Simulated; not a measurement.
# B2HoFeInCo2, PBE: a self-consistent calculation at fixed positions

Program: an electronic-structure code (development build), plane waves with its own PAW datasets. The cell is a stack of two films. It was generated, and needn't be a real material.

## Input

Lengths are in Å, energies in eV and positions fractional. Keys for the starting density, mixing and convergence are left out.

```yaml
crystal:
  lattice:
    - [3.704167, -0.001706, -0.043616]
    - [-1.854006, 4.186312, 0.061063]
    - [-0.073839, 0.058946, 6.121401]
  atoms:
    - { symbol: B, position: [0.413708, 0.949784, 0.117961] }
    - { symbol: B, position: [0.954656, 0.040749, 0.245106] }
    - { symbol: Ho, position: [0.673896, 0.483291, 0.178246] }
    - { symbol: Fe, position: [0.095624, 0.982243, 0.520314] }
    - { symbol: In, position: [0.769404, 0.342869, 0.761935] }
    - { symbol: Co, position: [0.435642, 0.686153, 0.63116] }
    - { symbol: Co, position: [0.088672, 0.011368, 0.889012] }
kpoints:
  mp_grid: { grid: [5, 4, 3], shift: [0.0, 0.5, 0.5] }
magnetization:
  spin_polarized: false
scf:
  occupations: { method: fermi_dirac }
  lower_state_search: "off"
hamiltonian:
  pseudopotentials: { kind: paw }
  xc: pbe
basis:
  ecutwfc: 420
```

## Result

- Free energy: -31955.7716 eV per cell, -4565.1102 eV per atom (its zero depends on the PAW datasets)
- Energy extrapolated to zero smearing: -31955.3546 eV per cell
- Valence electrons: 90
- k-points at the start of the run: 30
- Spin: not polarised

Electrons near each atom are the smooth valence density's integral over a sphere (radii in Å: B 1.15, Ho 1.40, Fe 1.40, In 1.40, Co 1.39). The spheres may overlap, only waves up to 11 Å⁻¹ are summed, and the values aren't ionic charges.

| Atom | Electrons |
|---|---|
| B 1 | 2.85 |
| B 2 | 3.08 |
| Ho 3 | 19.28 |
| Fe 4 | 16.21 |
| In 5 | 11.92 |
| Co 6 | 16.74 |
| Co 7 | 17.22 |

Long-wave Fourier components of the smooth valence density, as its integral over the cell times exp(-iG·r), in electrons:

| h k l | d, Å | Re | Im |
|---|---|---|---|
| 0 0 1 | 6.119 | -2.32 | 13.7 |
| 0 1 0 | 4.185 | 4.35 | 4.15 |
| 0 1 1 | 3.485 | -6.96 | 0.82 |
| 0 1 -1 | 3.424 | -0.73 | -23.5 |
| 1 -1 0 | 3.387 | 18.8 | -17.8 |
| 1 0 0 | 3.386 | 3.60 | 1.68 |
| 0 0 2 | 3.060 | -4.95 | -14.1 |
| 1 -1 -1 | 3.001 | 12.7 | -8.44 |
| 1 0 -1 | 2.981 | -8.87 | 4.37 |
| 1 0 1 | 2.945 | 15.2 | 15.3 |
| 1 -1 1 | 2.927 | -11.2 | -14.7 |
| 0 1 2 | 2.493 | 33.4 | 27.1 |
| 0 1 -2 | 2.448 | 10.2 | -14.3 |
| 1 -1 -2 | 2.305 | 4.28 | -3.75 |

This state isn't known to be the ground state.
